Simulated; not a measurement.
# Sr2InBr2, a composed functional: a self-consistent calculation at fixed positions

Program: an electronic-structure code (development build), plane waves with its own PAW datasets. The cell is a known structure type with other elements put in, then strained and with its atoms displaced. It was generated, and needn't be a real material.

## Input

Lengths are in Å, energies in eV and positions fractional. Keys for the starting density, mixing and convergence are left out.

```yaml
crystal:
  lattice:
    - [0.05885, 4.495618, -0.022423]
    - [4.516767, 0.05885, 0.012137]
    - [2.267456, 2.314835, -7.524989]
  atoms:
    - { symbol: Sr, position: [0.347989, 0.337943, 0.32103] }
    - { symbol: Sr, position: [0.677283, 0.661292, 0.659084] }
    - { symbol: In, position: [0.963056, 0.037438, 0.982381] }
    - { symbol: Br, position: [0.136884, 0.142377, 0.705963] }
    - { symbol: Br, position: [0.853568, 0.83993, 0.296606] }
kpoints:
  mp_grid: { grid: [4, 4, 3], shift: [0.5, 0.0, 0.0] }
magnetization:
  spin_polarized: false
scf:
  occupations: { method: fermi_dirac }
  lower_state_search: "off"
hamiltonian:
  pseudopotentials: { kind: paw }
  xc: { exchange: { b88: 0.6, rpw86: 0.4 }, correlation: pbe }
basis:
  ecutwfc: 420
```

## Result

- Free energy: -18370.0554 eV per cell, -3674.0111 eV per atom (its zero depends on the PAW datasets)
- Energy extrapolated to zero smearing: -18370.0045 eV per cell
- Valence electrons: 47
- k-points at the start of the run: 24
- Spin: not polarised

Electrons near each atom are the smooth valence density's integral over a sphere (radii in Å: Sr 1.40, In 1.40, Br 1.40). The spheres may overlap, only waves up to 11 Å⁻¹ are summed, and the values aren't ionic charges.

| Atom | Electrons |
|---|---|
| Sr 1 | 8.07 |
| Sr 2 | 8.12 |
| In 3 | 11.99 |
| Br 4 | 6.58 |
| Br 5 | 6.33 |

Long-wave Fourier components of the smooth valence density, as its integral over the cell times exp(-iG·r), in electrons:

| h k l | d, Å | Re | Im |
|---|---|---|---|
| 0 0 1 | 7.519 | 0.08 | 0.79 |
| 0 1 0 | 4.332 | 7.82 | -1.97 |
| 0 1 1 | 4.318 | 8.90 | -1.42 |
| 1 0 1 | 4.318 | 7.75 | 3.50 |
| 1 0 0 | 4.294 | 8.49 | 2.99 |
| 0 0 2 | 3.760 | -3.40 | 1.33 |
| 0 1 -1 | 3.365 | 11.7 | -3.88 |
| 1 0 2 | 3.363 | 11.3 | 4.03 |
| 0 1 2 | 3.346 | 12.2 | 0.92 |
| 1 0 -1 | 3.330 | 12.1 | -0.67 |
| 1 1 1 | 3.228 | 24.4 | 1.20 |
| 1 -1 0 | 3.145 | 22.8 | 2.57 |
| 1 1 2 | 2.970 | 0.86 | 1.28 |
| 1 1 0 | 2.963 | 1.68 | 0.16 |

This state isn't known to be the ground state.
